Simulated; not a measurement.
# AuKSn, PBEsol with spin-orbit coupling: a self-consistent calculation at fixed positions

Program: an electronic-structure code (development build), plane waves with its own PAW datasets. The cell is a known structure type with other elements put in, at an estimated volume, with no exact symmetry. It was generated, and needn't be a real material.

## Input

Lengths are in Å, energies in eV and positions fractional. Keys for the starting density, mixing and convergence are left out.

```yaml
crystal:
  lattice:
    - [-0.03702121, 3.51909492, 3.49390007]
    - [3.51070745, -0.05139279, 3.50827166]
    - [3.62001718, 3.64277522, -0.16070151]
  atoms:
    - { symbol: Au, position: [0.230648, 0.251684, 0.328397] }
    - { symbol: K, position: [0.497507, 0.505494, 0.501869] }
    - { symbol: Sn, position: [0.038522, 0.040294, 0.971249] }
kpoints:
  mp_grid: { grid: [5, 4, 4], shift: [0.5, 0.0, 0.5] }
magnetization:
  noncollinear: true
  spin_orbit: true
scf:
  occupations: { method: fermi_dirac }
hamiltonian:
  pseudopotentials: { kind: paw_fr }
  xc: pbesol
basis:
  ecutwfc: 420
```

## Result

- Free energy: -20511.3847 eV per cell, -6837.1282 eV per atom (its zero depends on the PAW datasets)
- Energy extrapolated to zero smearing: -20511.3412 eV per cell
- Valence electrons: 42
- k-points at the start of the run: 40
- Spin: spinor wavefunctions, with every site's spin moment under 0.01 μB

Electrons near each atom are the smooth valence density's integral over a sphere (radii in Å: Au 1.40, K 1.40, Sn 1.40). The spheres may overlap, only waves up to 11 Å⁻¹ are summed, and the values aren't ionic charges.

| Atom | Electrons |
|---|---|
| Au 1 | 17.79 |
| K 2 | 7.95 |
| Sn 3 | 12.09 |

Long-wave Fourier components of the smooth valence density, as its integral over the cell times exp(-iG·r), in electrons:

| h k l | d, Å | Re | Im |
|---|---|---|---|
| 0 0 1 | 4.297 | -3.38 | -11.2 |
| 0 1 0 | 4.127 | 3.33 | -16.9 |
| 1 0 0 | 4.106 | 5.28 | -17.0 |
| 1 1 1 | 4.048 | 8.66 | 10.5 |
| 1 0 1 | 3.603 | 2.57 | 4.33 |
| 0 1 1 | 3.581 | 3.29 | 5.53 |
| 1 1 0 | 3.576 | 0.62 | -6.02 |
| 0 1 -1 | 2.601 | 19.7 | 1.66 |
| 1 0 -1 | 2.583 | 18.9 | 3.05 |
| 1 1 2 | 2.564 | 17.5 | -8.76 |
| 1 -1 0 | 2.517 | 20.7 | 1.57 |
| 1 2 1 | 2.481 | 18.7 | -7.59 |
| 2 1 1 | 2.479 | 19.1 | -6.12 |
| 1 0 2 | 2.219 | 8.64 | 6.04 |

This state isn't known to be the ground state.
